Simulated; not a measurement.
# PdRb2Cl6Br, r2SCAN: a self-consistent calculation at fixed positions

Program: an electronic-structure code (development build), plane waves with its own PAW datasets. The cell is a crystal's, with a point defect. It was generated, and needn't be a real material.

## Input

Lengths are in Å, energies in eV and positions fractional. Keys for the starting density, mixing and convergence are left out.

```yaml
crystal:
  lattice:
    - [-0.001482, 5.286824, 5.29281]
    - [5.294339, 0.001316, 5.290012]
    - [5.274911, 5.264597, 0.020745]
  atoms:
    - { symbol: Pd, position: [0.027159, 0.984891, 0.956476] }
    - { symbol: Rb, position: [0.279055, 0.215887, 0.256013] }
    - { symbol: Rb, position: [0.706857, 0.726909, 0.759587] }
    - { symbol: Cl, position: [0.722849, 0.24101, 0.252397] }
    - { symbol: Cl, position: [0.244444, 0.735818, 0.244265] }
    - { symbol: Cl, position: [0.236008, 0.763275, 0.758918] }
    - { symbol: Cl, position: [0.753646, 0.256175, 0.759108] }
    - { symbol: Cl, position: [0.242874, 0.246328, 0.775133] }
    - { symbol: Cl, position: [0.709199, 0.791581, 0.237639] }
    - { symbol: Br, position: [0.583851, 0.492371, 0.435286] }
kpoints:
  mp_grid: { grid: [3, 3, 3], shift: [0.0, 0.5, 0.0] }
magnetization:
  spin_polarized: false
scf:
  occupations: { method: gaussian, width: 0.2249 }
  lower_state_search: "off"
hamiltonian:
  pseudopotentials: { kind: paw }
  xc: r2scan
basis:
  ecutwfc: 500
```

## Result

- Free energy: -22844.8525 eV per cell, -2284.4852 eV per atom (its zero depends on the PAW datasets)
- Energy extrapolated to zero smearing: -22844.7969 eV per cell
- Valence electrons: 85
- k-points at the start of the run: 14
- Spin: not polarised

Electrons near each atom are the smooth valence density's integral over a sphere (radii in Å: Pd 1.40, Rb 1.40, Cl 1.28, Br 1.40). The spheres may overlap, only waves up to 11 Å⁻¹ are summed, and the values aren't ionic charges.

| Atom | Electrons |
|---|---|
| Pd 1 | 17.06 |
| Rb 2 | 7.43 |
| Rb 3 | 7.43 |
| Cl 4 | 6.15 |
| Cl 5 | 6.13 |
| Cl 6 | 6.27 |
| Cl 7 | 6.16 |
| Cl 8 | 6.14 |
| Cl 9 | 6.17 |
| Br 10 | 5.98 |

Long-wave Fourier components of the smooth valence density, as its integral over the cell times exp(-iG·r), in electrons:

| h k l | d, Å | Re | Im |
|---|---|---|---|
| 1 0 0 | 6.108 | 6.37 | -0.59 |
| 1 1 1 | 6.105 | 14.9 | 4.00 |
| 0 1 0 | 6.103 | 12.6 | 1.07 |
| 0 0 1 | 6.073 | 12.6 | 2.16 |
| 0 1 1 | 5.285 | 16.9 | 4.92 |
| 1 1 0 | 5.281 | 18.2 | -5.10 |
| 1 0 1 | 5.275 | 18.0 | 3.33 |
| 1 2 1 | 3.742 | 17.3 | 8.36 |
| 1 -1 0 | 3.741 | 16.4 | -5.75 |
| 2 1 1 | 3.740 | 16.7 | 0.69 |
| 1 0 -1 | 3.729 | 15.6 | -10.8 |
| 1 1 2 | 3.726 | 16.6 | 7.64 |
| 0 1 -1 | 3.724 | 18.0 | -0.76 |
| 0 2 1 | 3.192 | 6.08 | 3.37 |

This state isn't known to be the ground state.
